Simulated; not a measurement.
# Ga14Cs2, a composed functional: a self-consistent calculation at fixed positions

Program: an electronic-structure code (development build), plane waves with its own PAW datasets. The cell is strained, with displaced atoms. It was generated, and needn't be a real material.

## Input

Lengths are in Å, energies in eV and positions fractional. Keys for the starting density, mixing and convergence are left out.

```yaml
crystal:
  lattice:
    - [6.407799, 0.079686, -0.012699]
    - [-3.134889, 5.835335, -0.078759]
    - [-3.199468, 1.774823, 10.281188]
  atoms:
    - { symbol: Ga, position: [0.45681, 0.538685, 0.381674] }
    - { symbol: Ga, position: [0.53853, 0.469808, 0.623292] }
    - { symbol: Ga, position: [0.220993, 0.793179, 0.232917] }
    - { symbol: Ga, position: [0.21104, 0.216899, 0.229661] }
    - { symbol: Ga, position: [0.783942, 0.7824, 0.222975] }
    - { symbol: Ga, position: [0.777077, 0.214257, 0.77226] }
    - { symbol: Ga, position: [0.206114, 0.217309, 0.757382] }
    - { symbol: Ga, position: [0.788923, 0.806555, 0.765305] }
    - { symbol: Ga, position: [0.805951, 0.183171, 0.04876] }
    - { symbol: Ga, position: [0.80978, 0.576024, 0.049183] }
    - { symbol: Ga, position: [0.442427, 0.196595, 0.049392] }
    - { symbol: Ga, position: [0.190027, 0.826096, 0.942999] }
    - { symbol: Ga, position: [0.570265, 0.80512, 0.953108] }
    - { symbol: Ga, position: [0.16824, 0.41786, 0.956425] }
    - { symbol: Cs, position: [0.809697, 0.186526, 0.415068] }
    - { symbol: Cs, position: [0.194748, 0.813624, 0.583888] }
kpoints:
  mp_grid: { grid: [3, 3, 2], shift: [0.0, 0.5, 0.5] }
magnetization:
  spin_polarized: false
scf:
  occupations: { method: fermi_dirac, width: 0.0101 }
  lower_state_search: "off"
hamiltonian:
  pseudopotentials: { kind: paw }
  xc: { exchange: r2scan, correlation: pbesol }
basis:
  ecutwfc: 500
```

## Result

- Free energy: -64528.4888 eV per cell, -4033.0305 eV per atom (its zero depends on the PAW datasets)
- Energy extrapolated to zero smearing: -64528.4868 eV per cell
- Valence electrons: 200
- k-points at the start of the run: 9
- Spin: not polarised

Electrons near each atom are the smooth valence density's integral over a sphere (radii in Å: Ga 1.40, Cs 1.40). The spheres may overlap, only waves up to 11 Å⁻¹ are summed, and the values aren't ionic charges.

| Atom | Electrons |
|---|---|
| Ga 1 | 11.95 |
| Ga 2 | 11.99 |
| Ga 3 | 11.84 |
| Ga 4 | 11.87 |
| Ga 5 | 11.87 |
| Ga 6 | 11.86 |
| Ga 7 | 11.87 |
| Ga 8 | 11.92 |
| Ga 9 | 12.24 |
| Ga 10 | 12.15 |
| Ga 11 | 12.14 |
| Ga 12 | 12.14 |
| Ga 13 | 12.14 |
| Ga 14 | 12.10 |
| Cs 15 | 6.70 |
| Cs 16 | 6.71 |

Long-wave Fourier components of the smooth valence density, as its integral over the cell times exp(-iG·r), in electrons:

| h k l | d, Å | Re | Im |
|---|---|---|---|
| 0 0 1 | 10.300 | 48.1 | 0.40 |
| 0 1 0 | 5.799 | -3.46 | -0.72 |
| 1 0 0 | 5.572 | -5.84 | 1.44 |
| 1 -1 -1 | 5.470 | -9.53 | -0.93 |
| 0 1 1 | 5.438 | 21.6 | 0.83 |
| 1 0 -1 | 5.362 | 21.4 | 2.41 |
| 1 -1 0 | 5.256 | 23.1 | 2.06 |
| 0 0 2 | 5.150 | -3.85 | -2.72 |
| 0 1 -1 | 4.740 | 1.22 | -2.27 |
| 1 0 1 | 4.541 | 0.47 | 4.17 |
| 1 -1 -2 | 4.494 | -2.26 | 4.17 |
| 1 0 -2 | 4.218 | -25.6 | 0.64 |
| 0 1 2 | 4.198 | -26.0 | 1.00 |
| 1 -1 1 | 4.159 | -24.4 | -0.70 |

This state isn't known to be the ground state.
